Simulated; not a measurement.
# SeTm, HSE06: a self-consistent calculation at fixed positions

Program: an electronic-structure code (development build), plane waves with its own PAW datasets. The cell is a known structure type with other elements put in, at an estimated volume. It was generated, and needn't be a real material.

## Input

Lengths are in Å, energies in eV and positions fractional. Keys for the starting density, mixing and convergence are left out.

```yaml
crystal:
  lattice:
    - [0.0, 2.84718251, 2.84718251]
    - [2.84718251, 0.0, 2.84718251]
    - [2.84718251, 2.84718251, 0.0]
  atoms:
    - { symbol: Se, position: [0.0, 0.0, 0.0] }
    - { symbol: Tm, position: [0.5, 0.5, 0.5], spin: 2.0 }
kpoints:
  mp_grid: { grid: [3, 3, 3], shift: [0, 0, 0] }
magnetization:
  spin_polarized: true
scf:
  occupations: { method: fermi_dirac }
hamiltonian:
  pseudopotentials: { kind: paw }
  xc: hse06
basis:
  ecutwfc: 420
```

## Result

The hybrid ran on the mesh above. Its free energy and density were then corrected to a 6×6×6 mesh, by adding the change that a PBE run showed between the two meshes.

- Free energy: -18385.1938 eV per cell, -9192.5969 eV per atom (its zero depends on the PAW datasets)
- Valence electrons: 39
- Spin: collinear
- Total spin moment of the cell: about 1.2 μB

Electrons near each atom are the smooth valence density's integral over a sphere (radii in Å: Se 1.40, Tm 1.40). The spheres may overlap, only waves up to 11 Å⁻¹ are summed, and the values aren't ionic charges. The spin moments are the program's own, from other spheres that don't overlap.

| Atom | Electrons | Spin moment, μB |
|---|---|---|
| Se 1 | 15.17 | 0.00 |
| Tm 2 | 20.84 | 1.46 |

Long-wave Fourier components of the smooth valence density, as its integral over the cell times exp(-iG·r), in electrons:

| h k l | d, Å | Re | Im |
|---|---|---|---|
| 0 1 0 | 3.288 | -5.00 | 0.00 |
| 1 0 0 | 3.288 | -5.00 | 0.00 |
| 0 0 1 | 3.288 | -5.00 | 0.00 |
| 1 1 1 | 3.288 | -5.00 | 0.00 |
| 0 1 1 | 2.847 | 25.9 | 0.00 |
| 1 0 1 | 2.847 | 25.9 | 0.00 |
| 1 1 0 | 2.847 | 25.9 | 0.00 |
| 1 -1 0 | 2.013 | 19.5 | 0.00 |
| 0 1 -1 | 2.013 | 19.6 | 0.00 |
| 1 0 -1 | 2.013 | 19.6 | 0.00 |
| 1 2 1 | 2.013 | 19.6 | 0.00 |
| 2 1 1 | 2.013 | 19.6 | 0.00 |
| 1 1 2 | 2.013 | 19.5 | 0.00 |
| 0 2 1 | 1.717 | -3.34 | 0.00 |

This state isn't known to be the ground state. A hybrid can settle in a wrong state on a partly filled d or f shell, so these values are doubtful.
